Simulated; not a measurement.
# RhHo, a composed functional: a self-consistent calculation at fixed positions

Program: an electronic-structure code (development build), plane waves with its own PAW datasets. The cell matches entry 2310894 of the Crystallography Open Database, at 1.015 times its volume per atom.

## Input

Lengths are in Å, energies in eV and positions fractional. Keys for the starting density, mixing and convergence are left out.

```yaml
crystal:
  lattice:
    - [3.405316, 0.0, 0.0]
    - [0.0, 3.405316, 0.0]
    - [0.0, 0.0, 3.405316]
  atoms:
    - { symbol: Rh, position: [0.5, 0.5, 0.5] }
    - { symbol: Ho, position: [0.0, 0.0, 0.0] }
kpoints:
  mp_grid: { grid: [3, 3, 3], shift: [0, 0, 0] }
magnetization:
  spin_polarized: false
scf:
  occupations: { method: fermi_dirac }
hamiltonian:
  pseudopotentials: { kind: paw }
  xc:
    exchange: pbe
    correlation: pbe
    exx: { coeff: 0.205, omega: 0.245 }
basis:
  ecutwfc: 420
```

## Result

The hybrid ran on the mesh above. Its free energy and density were then corrected to a 5×5×5 mesh, by adding the change that a PBE run showed between the two meshes.

- Free energy: -17721.1813 eV per cell, -8860.5906 eV per atom (its zero depends on the PAW datasets)
- Valence electrons: 38
- Spin: not polarised

Electrons near each atom are the smooth valence density's integral over a sphere (radii in Å: Rh 1.40, Ho 1.40). The spheres may overlap, only waves up to 11 Å⁻¹ are summed, and the values aren't ionic charges.

| Atom | Electrons |
|---|---|
| Rh 1 | 16.28 |
| Ho 2 | 18.94 |

Long-wave Fourier components of the smooth valence density, as its integral over the cell times exp(-iG·r), in electrons:

| h k l | d, Å | Re | Im |
|---|---|---|---|
| 0 0 1 | 3.405 | 2.71 | 0.00 |
| 0 1 0 | 3.405 | 2.71 | 0.00 |
| 1 0 0 | 3.405 | 2.71 | 0.00 |
| 0 1 1 | 2.408 | 19.9 | 0.00 |
| 0 1 -1 | 2.408 | 19.9 | 0.00 |
| 1 0 1 | 2.408 | 19.9 | 0.00 |
| 1 0 -1 | 2.408 | 19.9 | 0.00 |
| 1 1 0 | 2.408 | 19.9 | 0.00 |
| 1 -1 0 | 2.408 | 19.9 | 0.00 |
| 1 1 1 | 1.966 | 2.70 | 0.00 |
| 1 1 -1 | 1.966 | 2.70 | 0.00 |
| 1 -1 1 | 1.966 | 2.70 | 0.00 |
| 1 -1 -1 | 1.966 | 2.70 | 0.00 |
| 0 0 2 | 1.703 | 12.4 | 0.00 |

This state isn't known to be the ground state.
